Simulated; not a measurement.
# K2Mn2Sb2, a composed functional: a self-consistent calculation at fixed positions

Program: an electronic-structure code (development build), plane waves with its own PAW datasets. The cell is a known structure type with other elements put in, at an estimated volume. It was generated, and needn't be a real material.

## Input

Lengths are in Å, energies in eV and positions fractional. Keys for the starting density, mixing and convergence are left out.

```yaml
crystal:
  lattice:
    - [4.523381, 0.0, 0.0]
    - [-2.26169, 3.917367, 0.0]
    - [0.0, 0.0, 10.461564]
  atoms:
    - { symbol: K, position: [0.0, 0.0, 0.0], spin: 0.0 }
    - { symbol: K, position: [0.0, 0.0, 0.5], spin: 0.0 }
    - { symbol: Mn, position: [0.3333, 0.6667, 0.75], spin: 4.5 }
    - { symbol: Mn, position: [0.6666, 0.3333, 0.25], spin: -4.5 }
    - { symbol: Sb, position: [0.3333, 0.6667, 0.25], spin: 0.0 }
    - { symbol: Sb, position: [0.6666, 0.3333, 0.75], spin: 0.0 }
kpoints:
  mp_grid: { grid: [3, 3, 1], shift: [0, 0, 0] }
magnetization:
  spin_polarized: true
scf:
  occupations: { method: fermi_dirac }
hamiltonian:
  pseudopotentials: { kind: paw }
  xc:
    exchange: pbe
    correlation: pbe
    exx: [{ coeff: 0.336, omega: 0.444 }, { coeff: 0.125 }]
basis:
  ecutwfc: 420
```

## Result

The hybrid ran on the mesh above. Its free energy and density were then corrected to a 5×5×2 mesh, by adding the change that a PBE run showed between the two meshes.

- Free energy: -23855.8378 eV per cell, -3975.9730 eV per atom (its zero depends on the PAW datasets)
- Valence electrons: 78
- k-points at the start of the run: 5
- Spin: collinear
- Total spin moment of the cell: about 0.0 μB

Electrons near each atom are the smooth valence density's integral over a sphere (radii in Å: K 1.40, Mn 1.40, Sb 1.40). The spheres may overlap, only waves up to 11 Å⁻¹ are summed, and the values aren't ionic charges. The spin moments are the program's own, from other spheres that don't overlap.

| Atom | Electrons | Spin moment, μB |
|---|---|---|
| K 1 | 7.84 | 0.00 |
| K 2 | 7.84 | 0.00 |
| Mn 3 | 14.02 | 4.45 |
| Mn 4 | 14.02 | -4.45 |
| Sb 5 | 13.36 | 0.02 |
| Sb 6 | 13.36 | -0.02 |

Long-wave Fourier components of the smooth valence density, as the integral over the cell of the density times exp(-iG·r), in electrons:

| h k l | d, Å | Re | Im |
|---|---|---|---|
| 0 0 2 | 5.231 | -36.8 | 0.00 |
| 0 1 0 | 3.917 | -10.2 | 0.00 |
| 1 0 0 | 3.917 | -10.2 | -0.01 |
| 1 -1 0 | 3.917 | -10.2 | -0.01 |
| 0 1 1 | 3.669 | -1.63 | 0.00 |
| 0 1 -1 | 3.669 | 1.63 | 0.00 |
| 1 0 1 | 3.669 | 1.63 | 0.00 |
| 1 0 -1 | 3.669 | -1.63 | 0.00 |
| 1 -1 1 | 3.669 | -1.63 | 0.00 |
| 1 -1 -1 | 3.669 | 1.63 | 0.00 |
| 0 1 2 | 3.135 | 30.3 | 0.00 |
| 0 1 -2 | 3.135 | 30.3 | 0.00 |
| 1 0 2 | 3.135 | 30.3 | 0.01 |
| 1 0 -2 | 3.135 | 30.3 | 0.01 |

This state isn't known to be the ground state. The atoms' spin moments are those before the correction to the finer mesh.
